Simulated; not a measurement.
# O6Cr2, PBE +U: a self-consistent calculation at fixed positions

Program: an electronic-structure code (development build), plane waves with its own PAW datasets. The cell is strained, with displaced atoms. It was generated, and needn't be a real material.

## Input

Lengths are in Å, energies in eV and positions fractional. Keys for the starting density, mixing and convergence are left out.

```yaml
crystal:
  lattice:
    - [2.33509974, 4.28129628, -0.05214621]
    - [2.39196901, -4.31312367, 0.06847754]
    - [-0.01958463, 0.0809562, -5.73378553]
  atoms:
    - { symbol: O, position: [0.13895691, 0.46430818, 0.74958535] }
    - { symbol: O, position: [0.44014546, 0.13077884, 0.23900385] }
    - { symbol: Cr, position: [0.89023549, 0.08298799, 0.7426102] }
    - { symbol: Cr, position: [0.11155447, 0.90400834, 0.26558839] }
    - { symbol: O, position: [0.88772398, 0.89457063, 0.00260492] }
    - { symbol: O, position: [0.87784156, 0.87171234, 0.48590421] }
    - { symbol: O, position: [0.65952062, 0.21705425, 0.75910702] }
    - { symbol: O, position: [0.22737319, 0.67586077, 0.26373878] }
kpoints:
  mp_grid: { grid: [5, 4, 3], shift: [0.0, 0.0, 0.5] }
magnetization:
  spin_polarized: true
scf:
  occupations: { method: fermi_dirac, width: 0.011 }
hamiltonian:
  pseudopotentials: { kind: paw }
  xc: pbe
  hubbard:
    projectors: all-electron-ortho-atomic
    sites: [{ species: Cr, l: d, u_eff: 3.89 }]
    double_counting: amf
basis:
  ecutwfc: 420
```

## Result

- Free energy: -10152.7474 eV per cell, -1269.0934 eV per atom (its zero depends on the PAW datasets)
- Energy extrapolated to zero smearing: -10152.7474 eV per cell
- Valence electrons: 64
- k-points at the start of the run: 31
- Spin: collinear, with every site's spin moment under 0.01 μB

Electrons near each atom are the smooth valence density's integral over a sphere (radii in Å: O 0.95, Cr 1.40). The spheres may overlap, only waves up to 11 Å⁻¹ are summed, and the values aren't ionic charges.

| Atom | Electrons |
|---|---|
| O 1 | 5.63 |
| O 2 | 6.13 |
| Cr 3 | 16.36 |
| Cr 4 | 18.19 |
| O 5 | 5.67 |
| O 6 | 5.85 |
| O 7 | 5.66 |
| O 8 | 5.82 |

Long-wave Fourier components of the smooth valence density, as its integral over the cell times exp(-iG·r), in electrons:

| h k l | d, Å | Re | Im |
|---|---|---|---|
| 0 0 1 | 5.732 | -1.45 | -0.49 |
| 1 -1 0 | 4.296 | 3.14 | -0.65 |
| 0 1 0 | 4.165 | 23.1 | 2.35 |
| 1 0 0 | 4.118 | 20.7 | 0.25 |
| 1 -1 1 | 3.485 | -24.7 | 0.37 |
| 0 1 -1 | 3.401 | -17.5 | 2.96 |
| 1 -1 -1 | 3.392 | 23.7 | 0.38 |
| 1 0 1 | 3.357 | -20.3 | 4.52 |
| 0 1 1 | 3.338 | 16.9 | -6.27 |
| 1 0 -1 | 3.332 | 17.4 | -3.23 |
| 0 0 2 | 2.866 | -26.0 | 2.19 |
| 1 -2 0 | 2.464 | 7.36 | -12.8 |
| 2 -1 0 | 2.435 | 4.63 | 13.9 |
| 1 -1 2 | 2.416 | 14.5 | 0.34 |

This state isn't known to be the ground state.
